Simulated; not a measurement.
# B3N6NaSr4, r2SCAN: a self-consistent calculation at fixed positions

Program: an electronic-structure code (development build), plane waves with its own PAW datasets. The cell is a slab in vacuum. It was generated, and needn't be a real material.

## Input

Lengths are in Å, energies in eV and positions fractional. Keys for the starting density, mixing and convergence are left out.

```yaml
crystal:
  lattice:
    - [6.693281, 0.0, 0.0]
    - [-2.307633, 6.281114, 0.0]
    - [0.0, 0.0, 17.102357]
  atoms:
    - { symbol: B, position: [0.166058, 0.673112, 0.216422] }
    - { symbol: B, position: [0.404811, 0.408737, 0.050493] }
    - { symbol: B, position: [0.646117, 0.169709, 0.217499] }
    - { symbol: "N", position: [0.082875, 0.75006, 0.160943] }
    - { symbol: "N", position: [0.242229, 0.247238, 0.054166] }
    - { symbol: "N", position: [0.256453, 0.577195, 0.269667] }
    - { symbol: "N", position: [0.588688, 0.592762, 0.053769] }
    - { symbol: "N", position: [0.758287, 0.089009, 0.157485] }
    - { symbol: "N", position: [0.594883, 0.26298, 0.273517] }
    - { symbol: Na, position: [0.915958, 0.921073, 0.050852] }
    - { symbol: Sr, position: [0.175353, 0.172892, 0.21453] }
    - { symbol: Sr, position: [0.923424, 0.403563, 0.050298] }
    - { symbol: Sr, position: [0.425768, 0.924844, 0.051151] }
    - { symbol: Sr, position: [0.66865, 0.66997, 0.21621] }
kpoints:
  mp_grid: { grid: [3, 3, 1], shift: [0.5, 0.5, 0.0] }
magnetization:
  spin_polarized: false
scf:
  occupations: { method: gaussian, width: 0.1236 }
  lower_state_search: "off"
hamiltonian:
  pseudopotentials: { kind: paw }
  xc: r2scan
basis:
  ecutwfc: 500
```

## Result

- Free energy: -18496.4796 eV per cell, -1321.1771 eV per atom (its zero depends on the PAW datasets)
- Energy extrapolated to zero smearing: -18496.4636 eV per cell
- Valence electrons: 88
- k-points at the start of the run: 5
- Spin: not polarised

Electrons near each atom are the smooth valence density's integral over a sphere (radii in Å: B 1.15, N 1.02, Na 1.40, Sr 1.40). The spheres may overlap, only waves up to 11 Å⁻¹ are summed, and the values aren't ionic charges.

| Atom | Electrons |
|---|---|
| B 1 | 4.46 |
| B 2 | 4.53 |
| B 3 | 4.31 |
| N 4 | 5.11 |
| N 5 | 5.20 |
| N 6 | 4.92 |
| N 7 | 4.94 |
| N 8 | 4.90 |
| N 9 | 5.07 |
| Na 10 | 8.31 |
| Sr 11 | 7.97 |
| Sr 12 | 7.99 |
| Sr 13 | 7.99 |
| Sr 14 | 7.96 |

Long-wave Fourier components of the smooth valence density, as its integral over the cell times exp(-iG·r), in electrons:

| h k l | d, Å | Re | Im |
|---|---|---|---|
| 0 0 1 | 17.102 | 48.1 | -56.1 |
| 0 0 2 | 8.551 | -3.75 | -39.2 |
| 1 0 0 | 6.283 | 0.51 | 0.48 |
| 0 1 0 | 6.281 | 0.76 | -0.97 |
| 1 0 1 | 5.897 | 3.67 | 2.85 |
| 1 0 -1 | 5.897 | 4.34 | 1.29 |
| 0 1 1 | 5.896 | 3.63 | 2.03 |
| 0 1 -1 | 5.896 | 5.35 | 0.23 |
| 0 0 3 | 5.701 | 1.98 | -6.16 |
| 1 -1 0 | 5.488 | 6.32 | 1.28 |
| 1 -1 1 | 5.226 | 5.67 | -1.67 |
| 1 -1 -1 | 5.226 | 5.30 | 4.72 |
| 1 0 2 | 5.063 | 6.35 | -3.71 |
| 1 0 -2 | 5.063 | 0.88 | 7.74 |

This state isn't known to be the ground state.
